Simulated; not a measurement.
# Se4CdMn2, HSE06: a self-consistent calculation at fixed positions

Program: an electronic-structure code (development build), plane waves with its own PAW datasets. The cell is a known structure type with other elements put in, at an estimated volume. It was generated, and needn't be a real material.

## Input

Lengths are in Å, energies in eV and positions fractional. Keys for the starting density, mixing and convergence are left out.

```yaml
crystal:
  lattice:
    - [0.0, 5.77255, 0.0]
    - [5.77255, 0.0, 0.0]
    - [2.886275, 2.886275, -5.353407]
  atoms:
    - { symbol: Se, position: [0.37, 0.38, 0.74] }
    - { symbol: Se, position: [0.62, 0.11, 0.26] }
    - { symbol: Se, position: [0.89, 0.88, 0.74] }
    - { symbol: Se, position: [0.12, 0.63, 0.26] }
    - { symbol: Cd, position: [0.5, 0.5, 0.0] }
    - { symbol: Mn, position: [0.75, 0.25, 0.5] }
    - { symbol: Mn, position: [0.0, 0.0, 0.0] }
kpoints:
  mp_grid: { grid: [2, 2, 2], shift: [0, 0, 0] }
magnetization:
  spin_polarized: false
scf:
  occupations: { method: fermi_dirac, width: 0.0817 }
hamiltonian:
  pseudopotentials: { kind: paw }
  xc: hse06
basis:
  ecutwfc: 420
```

## Result

The hybrid ran on the mesh above. Its free energy and density were then corrected to a 4×4×4 mesh, by adding the change that a PBE run showed between the two meshes.

- Free energy: -37933.8952 eV per cell, -5419.1279 eV per atom (its zero depends on the PAW datasets)
- Valence electrons: 114
- k-points at the start of the run: 4
- Spin: not polarised

Electrons near each atom are the smooth valence density's integral over a sphere (radii in Å: Se 1.40, Cd 1.40, Mn 1.40). The spheres may overlap, only waves up to 11 Å⁻¹ are summed, and the values aren't ionic charges.

| Atom | Electrons |
|---|---|
| Se 1 | 15.09 |
| Se 2 | 15.09 |
| Se 3 | 15.09 |
| Se 4 | 15.09 |
| Cd 5 | 18.97 |
| Mn 6 | 14.27 |
| Mn 7 | 14.30 |

Long-wave Fourier components of the smooth valence density, as its integral over the cell times exp(-iG·r), in electrons:

| h k l | d, Å | Re | Im |
|---|---|---|---|
| 0 0 1 | 5.353 | 13.8 | 0.00 |
| 0 1 0 | 5.081 | -3.00 | -11.6 |
| 0 1 1 | 5.081 | -3.00 | 11.6 |
| 1 0 0 | 5.081 | -3.00 | 11.6 |
| 1 0 1 | 5.081 | -3.00 | -11.6 |
| 1 1 1 | 4.082 | 15.7 | 0.00 |
| 1 -1 0 | 4.082 | 15.7 | 0.00 |
| 1 1 0 | 3.246 | 35.7 | 45.7 |
| 1 1 2 | 3.246 | 35.7 | -45.7 |
| 1 -1 1 | 3.246 | 35.7 | 45.7 |
| 1 -1 -1 | 3.246 | 35.7 | -45.7 |
| 0 1 2 | 3.036 | -4.26 | -11.2 |
| 0 1 -1 | 3.036 | -4.26 | 11.2 |
| 1 0 2 | 3.036 | -4.26 | 11.2 |

This state isn't known to be the ground state.
